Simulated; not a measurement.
# Na2Pd4, r2SCAN: a self-consistent calculation at fixed positions

Program: an electronic-structure code (development build), plane waves with its own PAW datasets. The cell is disordered. It was generated, and needn't be a real material.

## Input

Lengths are in Å, energies in eV and positions fractional. Keys for the starting density, mixing and convergence are left out.

```yaml
crystal:
  lattice:
    - [4.105586, -0.301367, 0.327786]
    - [-0.16664, 4.482979, -0.064477]
    - [-0.189426, 0.089896, 5.569608]
  atoms:
    - { symbol: Na, position: [0.259826, 0.003931, 0.649268] }
    - { symbol: Na, position: [0.98084, 0.323815, 0.012655] }
    - { symbol: Pd, position: [0.059898, 0.834355, 0.233482] }
    - { symbol: Pd, position: [0.485141, 0.49121, 0.276975] }
    - { symbol: Pd, position: [0.928578, 0.456985, 0.557408] }
    - { symbol: Pd, position: [0.707699, 0.790894, 0.884799] }
kpoints:
  mp_grid: { grid: [5, 4, 3], shift: [0.5, 0.0, 0.0] }
magnetization:
  spin_polarized: false
scf:
  occupations: { method: fermi_dirac }
  lower_state_search: "off"
hamiltonian:
  pseudopotentials: { kind: paw }
  xc: r2scan
basis:
  ecutwfc: 500
```

## Result

- Free energy: -30917.6219 eV per cell, -5152.9370 eV per atom (its zero depends on the PAW datasets)
- Energy extrapolated to zero smearing: -30917.5417 eV per cell
- Valence electrons: 90
- k-points at the start of the run: 31
- Spin: not polarised

Electrons near each atom are the smooth valence density's integral over a sphere (radii in Å: Na 1.40, Pd 1.40). The spheres may overlap, only waves up to 11 Å⁻¹ are summed, and the values aren't ionic charges.

| Atom | Electrons |
|---|---|
| Na 1 | 8.62 |
| Na 2 | 8.77 |
| Pd 3 | 17.48 |
| Pd 4 | 17.43 |
| Pd 5 | 17.45 |
| Pd 6 | 17.39 |

Long-wave Fourier components of the smooth valence density, as its integral over the cell times exp(-iG·r), in electrons:

| h k l | d, Å | Re | Im |
|---|---|---|---|
| 0 0 1 | 5.568 | -0.71 | -9.38 |
| 0 1 0 | 4.459 | -13.4 | 15.1 |
| 1 0 0 | 4.100 | 15.0 | 6.79 |
| 0 1 1 | 3.494 | 12.7 | 17.7 |
| 0 1 -1 | 3.467 | 6.71 | -2.17 |
| 1 0 1 | 3.375 | -13.0 | 10.4 |
| 1 0 -1 | 3.233 | 7.35 | 6.89 |
| 1 -1 0 | 3.201 | 8.67 | -8.86 |
| 1 1 0 | 2.864 | -2.48 | -11.4 |
| 1 -1 1 | 2.811 | 4.49 | 3.94 |
| 0 0 2 | 2.784 | -7.00 | -2.13 |
| 1 -1 -1 | 2.740 | 19.5 | 23.4 |
| 1 1 1 | 2.585 | 11.6 | -23.2 |
| 1 1 -1 | 2.509 | -17.3 | 31.1 |

This state isn't known to be the ground state.
